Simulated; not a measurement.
# Ba2Ti3O4Cl2, a composed functional +U: a self-consistent calculation at fixed positions

Program: an electronic-structure code (development build), plane waves with its own PAW datasets. The cell is a known structure type with other elements put in, at an estimated volume. It was generated, and needn't be a real material.

## Input

Lengths are in Å, energies in eV and positions fractional. Keys for the starting density, mixing and convergence are left out.

```yaml
crystal:
  lattice:
    - [0.0, 5.50001, 0.0]
    - [5.50001, 0.0, 0.0]
    - [2.750005, 2.750005, -6.882738]
  atoms:
    - { symbol: Ba, position: [0.36, 0.36, 0.28] }
    - { symbol: Ba, position: [0.64, 0.64, 0.72] }
    - { symbol: Ti, position: [0.5, 0.0, 0.0] }
    - { symbol: Ti, position: [0.0, 0.5, 0.0] }
    - { symbol: Ti, position: [0.0, 0.0, 0.0] }
    - { symbol: O, position: [0.25, 0.25, 0.0] }
    - { symbol: O, position: [0.25, 0.75, 0.0] }
    - { symbol: O, position: [0.75, 0.75, 0.0] }
    - { symbol: O, position: [0.75, 0.25, 0.0] }
    - { symbol: Cl, position: [0.75, 0.25, 0.5] }
    - { symbol: Cl, position: [0.25, 0.75, 0.5] }
kpoints:
  mp_grid: { grid: [4, 4, 3], shift: [0.5, 0.5, 0.5] }
magnetization:
  spin_polarized: false
scf:
  occupations: { method: fermi_dirac }
  lower_state_search: "off"
hamiltonian:
  pseudopotentials: { kind: paw }
  xc: { exchange: r2scan, correlation: pbesol }
  hubbard:
    projectors: atomic
    sites: [{ species: Ti, l: d, u: 3.44, j: 0.48 }]
basis:
  ecutwfc: 500
```

## Result

- Free energy: -23934.3611 eV per cell, -2175.8510 eV per atom (its zero depends on the PAW datasets)
- Energy extrapolated to zero smearing: -23934.2830 eV per cell
- Valence electrons: 94
- k-points at the start of the run: 16
- Spin: not polarised

Electrons near each atom are the smooth valence density's integral over a sphere (radii in Å: Ba 1.40, Ti 1.40, O 0.95, Cl 1.28). The spheres may overlap, only waves up to 11 Å⁻¹ are summed, and the values aren't ionic charges.

| Atom | Electrons |
|---|---|
| Ba 1 | 7.40 |
| Ba 2 | 7.40 |
| Ti 3 | 11.77 |
| Ti 4 | 11.77 |
| Ti 5 | 11.81 |
| O 6 | 5.90 |
| O 7 | 5.90 |
| O 8 | 5.90 |
| O 9 | 5.90 |
| Cl 10 | 6.28 |
| Cl 11 | 6.28 |

Eigenvalues of the Hubbard occupation matrices (for one spin):

- Ti 3 3d: 0.13 0.14 0.34 0.42 0.79
- Ti 4 3d: 0.13 0.14 0.34 0.42 0.79
- Ti 5 3d: 0.13 0.13 0.36 0.43 0.79

Long-wave Fourier components of the smooth valence density, as its integral over the cell times exp(-iG·r), in electrons:

| h k l | d, Å | Re | Im |
|---|---|---|---|
| 0 0 1 | 6.883 | 39.5 | 0.00 |
| 0 1 0 | 5.107 | 1.47 | 0.00 |
| 1 0 0 | 5.107 | 1.47 | 0.00 |
| 0 1 1 | 5.107 | 1.47 | 0.00 |
| 1 0 1 | 5.107 | 1.47 | 0.00 |
| 1 1 1 | 3.889 | -8.15 | 0.00 |
| 1 -1 0 | 3.889 | -8.15 | 0.00 |
| 0 1 -1 | 3.523 | 15.8 | 0.00 |
| 1 0 -1 | 3.523 | 15.8 | 0.00 |
| 0 1 2 | 3.523 | 15.8 | 0.00 |
| 1 0 2 | 3.523 | 15.8 | 0.00 |
| 0 0 2 | 3.441 | 43.6 | 0.00 |
| 1 1 0 | 3.386 | -1.16 | 0.00 |
| 1 -1 1 | 3.386 | -1.16 | 0.00 |

This state isn't known to be the ground state.
